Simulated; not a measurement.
# Cu6Mg2Y2Pb6, a composed functional: a self-consistent calculation at fixed positions

Program: an electronic-structure code (development build), plane waves with its own PAW datasets. The cell is a stack of two films. It was generated, and needn't be a real material.

## Input

Lengths are in Å, energies in eV and positions fractional. Keys for the starting density, mixing and convergence are left out.

```yaml
crystal:
  lattice:
    - [4.297363, -0.077974, -0.015537]
    - [-2.070425, -4.308037, -0.099849]
    - [-0.072214, 0.498427, 19.830799]
  atoms:
    - { symbol: Cu, position: [0.30689, 0.974031, 0.158789] }
    - { symbol: Cu, position: [0.049713, 0.427225, 0.016792] }
    - { symbol: Cu, position: [0.073549, 0.494867, 0.211904] }
    - { symbol: Cu, position: [0.88315, 0.139332, 0.12475] }
    - { symbol: Mg, position: [0.598935, 0.557028, 0.118583] }
    - { symbol: Mg, position: [0.327595, 0.005011, 0.024114] }
    - { symbol: "Y", position: [0.789959, 0.397107, 0.369689] }
    - { symbol: "Y", position: [0.7872, 0.391985, 0.736356] }
    - { symbol: Cu, position: [0.136254, 0.058665, 0.540586] }
    - { symbol: Cu, position: [0.470799, 0.741681, 0.917833] }
    - { symbol: Pb, position: [0.806395, 0.389924, 0.552806] }
    - { symbol: Pb, position: [0.798806, 0.395393, 0.912729] }
    - { symbol: Pb, position: [0.153503, 0.062945, 0.428946] }
    - { symbol: Pb, position: [0.480499, 0.737965, 0.797276] }
    - { symbol: Pb, position: [0.127098, 0.058998, 0.668303] }
    - { symbol: Pb, position: [0.444883, 0.736807, 0.305358] }
kpoints:
  mp_grid: { grid: [5, 4, 1], shift: [0.0, 0.5, 0.5] }
magnetization:
  spin_polarized: false
scf:
  occupations: { method: fermi_dirac }
  lower_state_search: "off"
hamiltonian:
  pseudopotentials: { kind: paw }
  xc: { exchange: slater, correlation: lyp }
basis:
  ecutwfc: 420
```

## Result

- Free energy: -119260.7077 eV per cell, -7453.7942 eV per atom (its zero depends on the PAW datasets)
- Energy extrapolated to zero smearing: -119260.5842 eV per cell
- Valence electrons: 240
- k-points at the start of the run: 10
- Spin: not polarised

Electrons near each atom are the smooth valence density's integral over a sphere (radii in Å: Cu 1.40, Mg 1.40, Y 1.40, Pb 1.40). The spheres may overlap, only waves up to 11 Å⁻¹ are summed, and the values aren't ionic charges.

| Atom | Electrons |
|---|---|
| Cu 1 | 18.54 |
| Cu 2 | 18.72 |
| Cu 3 | 18.67 |
| Cu 4 | 18.73 |
| Mg 5 | 8.98 |
| Mg 6 | 9.02 |
| Y 7 | 9.03 |
| Y 8 | 9.06 |
| Cu 9 | 18.97 |
| Cu 10 | 18.70 |
| Pb 11 | 12.06 |
| Pb 12 | 12.24 |
| Pb 13 | 12.40 |
| Pb 14 | 12.29 |
| Pb 15 | 12.22 |
| Pb 16 | 12.23 |

Long-wave Fourier components of the smooth valence density, as its integral over the cell times exp(-iG·r), in electrons:

| h k l | d, Å | Re | Im |
|---|---|---|---|
| 0 0 1 | 19.812 | 32.6 | -22.8 |
| 0 0 2 | 9.906 | 15.8 | -26.6 |
| 0 0 3 | 6.604 | -22.7 | 5.56 |
| 0 0 4 | 4.953 | -8.99 | 13.4 |
| 0 1 0 | 4.341 | 0.56 | -13.6 |
| 0 1 -1 | 4.285 | -18.6 | 16.0 |
| 0 1 1 | 4.197 | -28.1 | 15.8 |
| 0 1 -2 | 4.051 | 44.5 | 2.79 |
| 0 0 5 | 3.962 | -3.42 | 47.6 |
| 1 0 0 | 3.906 | 23.7 | -21.9 |
| 0 1 2 | 3.905 | -20.5 | -48.4 |
| 1 0 -1 | 3.853 | -3.25 | 17.7 |
| 1 0 1 | 3.812 | -32.1 | -10.0 |
| 1 -1 0 | 3.796 | -30.4 | 11.5 |

This state isn't known to be the ground state.
